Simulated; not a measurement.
# Ba2Y2Ag2Te6, a composed functional: a self-consistent calculation at fixed positions

Program: an electronic-structure code (development build), plane waves with its own PAW datasets. The cell is strained, with displaced atoms. It was generated, and needn't be a real material.

## Input

Lengths are in Å, energies in eV and positions fractional. Keys for the starting density, mixing and convergence are left out.

```yaml
crystal:
  lattice:
    - [4.544184, -0.028296, -0.001306]
    - [2.319035, -7.444332, 0.034895]
    - [0.003307, 0.05425, -11.072751]
  atoms:
    - { symbol: Ba, position: [0.75207, 0.484721, 0.764689] }
    - { symbol: Ba, position: [0.228792, 0.501084, 0.235485] }
    - { symbol: "Y", position: [0.012187, 0.000563, 0.001573] }
    - { symbol: "Y", position: [0.970148, 0.025054, 0.505532] }
    - { symbol: Ag, position: [0.449279, 0.075893, 0.744209] }
    - { symbol: Ag, position: [0.496667, 0.931524, 0.245704] }
    - { symbol: Te, position: [0.295566, 0.304318, 0.96722] }
    - { symbol: Te, position: [0.651424, 0.70843, 0.446088] }
    - { symbol: Te, position: [0.654612, 0.699204, 0.052655] }
    - { symbol: Te, position: [0.379114, 0.265458, 0.567033] }
    - { symbol: Te, position: [0.072922, 0.842013, 0.766654] }
    - { symbol: Te, position: [0.918326, 0.149951, 0.258042] }
kpoints:
  mp_grid: { grid: [4, 3, 2], shift: [0.5, 0.5, 0.5] }
magnetization:
  spin_polarized: false
scf:
  occupations: { method: gaussian, width: 0.2274 }
  lower_state_search: "off"
hamiltonian:
  pseudopotentials: { kind: paw }
  xc: { exchange: r2scan, correlation: pbe }
basis:
  ecutwfc: 500
```

## Result

- Free energy: -76837.1453 eV per cell, -6403.0954 eV per atom (its zero depends on the PAW datasets)
- Energy extrapolated to zero smearing: -76837.1453 eV per cell
- Valence electrons: 176
- k-points at the start of the run: 12
- Spin: not polarised

Electrons near each atom are the smooth valence density's integral over a sphere (radii in Å: Ba 1.40, Y 1.40, Ag 1.40, Te 1.40). The spheres may overlap, only waves up to 11 Å⁻¹ are summed, and the values aren't ionic charges.

| Atom | Electrons |
|---|---|
| Ba 1 | 7.35 |
| Ba 2 | 7.37 |
| Y 3 | 8.73 |
| Y 4 | 8.76 |
| Ag 5 | 18.20 |
| Ag 6 | 18.13 |
| Te 7 | 14.24 |
| Te 8 | 14.18 |
| Te 9 | 14.25 |
| Te 10 | 14.39 |
| Te 11 | 14.29 |
| Te 12 | 14.33 |

Long-wave Fourier components of the smooth valence density, as its integral over the cell times exp(-iG·r), in electrons:

| h k l | d, Å | Re | Im |
|---|---|---|---|
| 0 0 1 | 11.072 | 3.34 | -0.53 |
| 0 1 0 | 7.429 | 36.1 | -2.76 |
| 0 1 -1 | 6.197 | -15.1 | 2.68 |
| 0 1 1 | 6.142 | 4.97 | 3.51 |
| 0 0 2 | 5.536 | -14.1 | -3.14 |
| 0 1 -2 | 4.460 | -19.9 | 0.21 |
| 0 1 2 | 4.419 | -32.1 | -1.13 |
| 1 1 0 | 4.361 | -26.0 | -5.90 |
| 1 0 0 | 4.330 | -19.7 | -3.83 |
| 1 1 -1 | 4.060 | 19.0 | -1.41 |
| 1 1 1 | 4.054 | -22.5 | -2.92 |
| 1 0 1 | 4.037 | 22.5 | -5.21 |
| 1 0 -1 | 4.028 | -11.3 | -6.83 |
| 0 2 0 | 3.715 | -6.66 | -5.48 |

This state isn't known to be the ground state.
